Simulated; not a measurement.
# MnNi, PBE: a self-consistent calculation at fixed positions

Program: an electronic-structure code (development build), plane waves with its own PAW datasets. The cell is a known structure type with other elements put in, at an estimated volume. It was generated, and needn't be a real material.

## Input

Lengths are in Å, energies in eV and positions fractional. Keys for the starting density, mixing and convergence are left out.

```yaml
crystal:
  lattice:
    - [3.71292189, 1.85646095, 1.85646095]
    - [1.85646095, 3.71292189, 1.85646095]
    - [1.85646095, 1.85646095, 3.71292189]
  atoms:
    - { symbol: Mn, position: [0.0, 0.0, 0.0], spin: 3.84, spin_axis: [0.69668, 0.67356, -0.24688] }
    - { symbol: Ni, position: [0.5, 0.5, 0.5], spin: 1.71, spin_axis: [0.00737, -0.90548, -0.42432] }
kpoints:
  mp_grid: { grid: [8, 8, 8], shift: [0.5, 0.5, 0.5] }
magnetization:
  noncollinear: true
  spin_orbit: false
scf:
  occupations: { method: fermi_dirac }
hamiltonian:
  pseudopotentials: { kind: paw }
  xc: pbe
basis:
  ecutwfc: 420
```

## Result

The moments were held by a constraint that the input above leaves out: spin_locking {"lock_directions": true}.

- Free energy: -9738.1542 eV per cell, -4869.0771 eV per atom (its zero depends on the PAW datasets)
- Energy extrapolated to zero smearing: -9738.0844 eV per cell
- Valence electrons: 33
- k-points at the start of the run: 60
- Spin: spinor wavefunctions
- Total spin moment of the cell: about (2.0, 2.0, -0.7) μB

Electrons near each atom are the smooth valence density's integral over a sphere (radii in Å: Mn 1.40, Ni 1.38). The spheres may overlap, only waves up to 11 Å⁻¹ are summed, and the values aren't ionic charges. The spin moments are the program's own, under a smooth weight round each atom that overlaps its neighbours', so an atom can show some of a neighbour's spin and they needn't add up to the total.

| Atom | Electrons | Spin moment (x, y, z), μB |
|---|---|---|
| Mn 1 | 14.57 | 1.89, 1.82, -0.67 |
| Ni 2 | 17.63 | 0.04, 0.03, -0.01 |

Long-wave Fourier components of the smooth valence density, as the integral over the cell of the density times exp(-iG·r), in electrons:

| h k l | d, Å | Re | Im |
|---|---|---|---|
| 1 1 1 | 4.287 | -3.20 | 0.00 |
| 0 0 1 | 2.239 | -3.11 | 0.00 |
| 0 1 0 | 2.239 | -3.11 | 0.00 |
| 1 0 0 | 2.239 | -3.11 | 0.00 |
| 2 2 2 | 2.144 | 19.0 | 0.00 |
| 0 1 1 | 2.144 | 19.0 | 0.00 |
| 1 0 1 | 2.144 | 19.0 | 0.00 |
| 1 1 0 | 2.144 | 19.0 | 0.00 |
| 1 1 2 | 1.857 | 16.7 | 0.00 |
| 1 2 1 | 1.857 | 16.7 | 0.00 |
| 2 1 1 | 1.857 | 16.7 | 0.00 |
| 1 2 2 | 1.704 | -2.74 | 0.00 |
| 2 1 2 | 1.704 | -2.74 | 0.00 |
| 2 2 1 | 1.704 | -2.74 | 0.00 |
